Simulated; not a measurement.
# Ba3Cd2As4, PBE with spin-orbit coupling: a self-consistent calculation at fixed positions

Program: an electronic-structure code (development build), plane waves with its own PAW datasets. The cell is strained, with displaced atoms. It was generated, and needn't be a real material.

## Input

Lengths are in Å, energies in eV and positions fractional. Keys for the starting density, mixing and convergence are left out.

```yaml
crystal:
  lattice:
    - [0.039454, 4.471654, -0.012329]
    - [8.22272, -2.162663, 0.025618]
    - [2.659521, 0.041824, -6.485277]
  atoms:
    - { symbol: Ba, position: [0.143334, 0.268548, 0.425346] }
    - { symbol: Ba, position: [0.873972, 0.716465, 0.551422] }
    - { symbol: Ba, position: [0.97744, 0.993555, 0.997573] }
    - { symbol: Cd, position: [0.312351, 0.642735, 0.971818] }
    - { symbol: Cd, position: [0.689727, 0.332521, 0.029212] }
    - { symbol: As, position: [0.207064, 0.401523, 0.797396] }
    - { symbol: As, position: [0.780356, 0.594019, 0.188841] }
    - { symbol: As, position: [0.482622, 0.985903, 0.688098] }
    - { symbol: As, position: [0.490808, 0.012014, 0.347634] }
kpoints:
  mp_grid: { grid: [4, 3, 3], shift: [0.0, 0.5, 0.0] }
magnetization:
  noncollinear: true
  spin_orbit: true
scf:
  occupations: { method: gaussian, width: 0.2666 }
hamiltonian:
  pseudopotentials: { kind: paw_fr }
  xc: pbe
basis:
  ecutwfc: 420
```

## Result

- Free energy: -53808.9283 eV per cell, -5978.7698 eV per atom (its zero depends on the PAW datasets)
- Energy extrapolated to zero smearing: -53808.9079 eV per cell
- Valence electrons: 130
- k-points at the start of the run: 19
- Spin: spinor wavefunctions, with every site's spin moment under 0.01 μB

Electrons near each atom are the smooth valence density's integral over a sphere (radii in Å: Ba 1.40, Cd 1.40, As 1.40). The spheres may overlap, only waves up to 11 Å⁻¹ are summed, and the values aren't ionic charges.

| Atom | Electrons |
|---|---|
| Ba 1 | 7.45 |
| Ba 2 | 7.43 |
| Ba 3 | 7.47 |
| Cd 4 | 18.87 |
| Cd 5 | 18.84 |
| As 6 | 14.15 |
| As 7 | 14.20 |
| As 8 | 14.26 |
| As 9 | 14.26 |

Long-wave Fourier components of the smooth valence density, as its integral over the cell times exp(-iG·r), in electrons:

| h k l | d, Å | Re | Im |
|---|---|---|---|
| 0 1 0 | 7.633 | -10.5 | -1.57 |
| 0 0 1 | 6.492 | 25.3 | 0.84 |
| 0 1 1 | 6.241 | -28.9 | 0.14 |
| 1 0 0 | 4.307 | -17.7 | -1.33 |
| 1 -1 0 | 4.274 | -20.4 | -0.29 |
| 0 1 -1 | 4.221 | -31.0 | -1.65 |
| 0 2 1 | 4.018 | -23.3 | 1.45 |
| 0 2 0 | 3.817 | 15.3 | -1.73 |
| 1 0 1 | 3.790 | 24.4 | 2.25 |
| 1 -1 -1 | 3.747 | 19.3 | 4.77 |
| 0 1 2 | 3.500 | -2.86 | 4.11 |
| 1 0 -1 | 3.417 | -22.7 | 2.96 |
| 1 -1 1 | 3.416 | -25.5 | 0.85 |
| 1 1 0 | 3.383 | -12.3 | 0.01 |

This state isn't known to be the ground state.
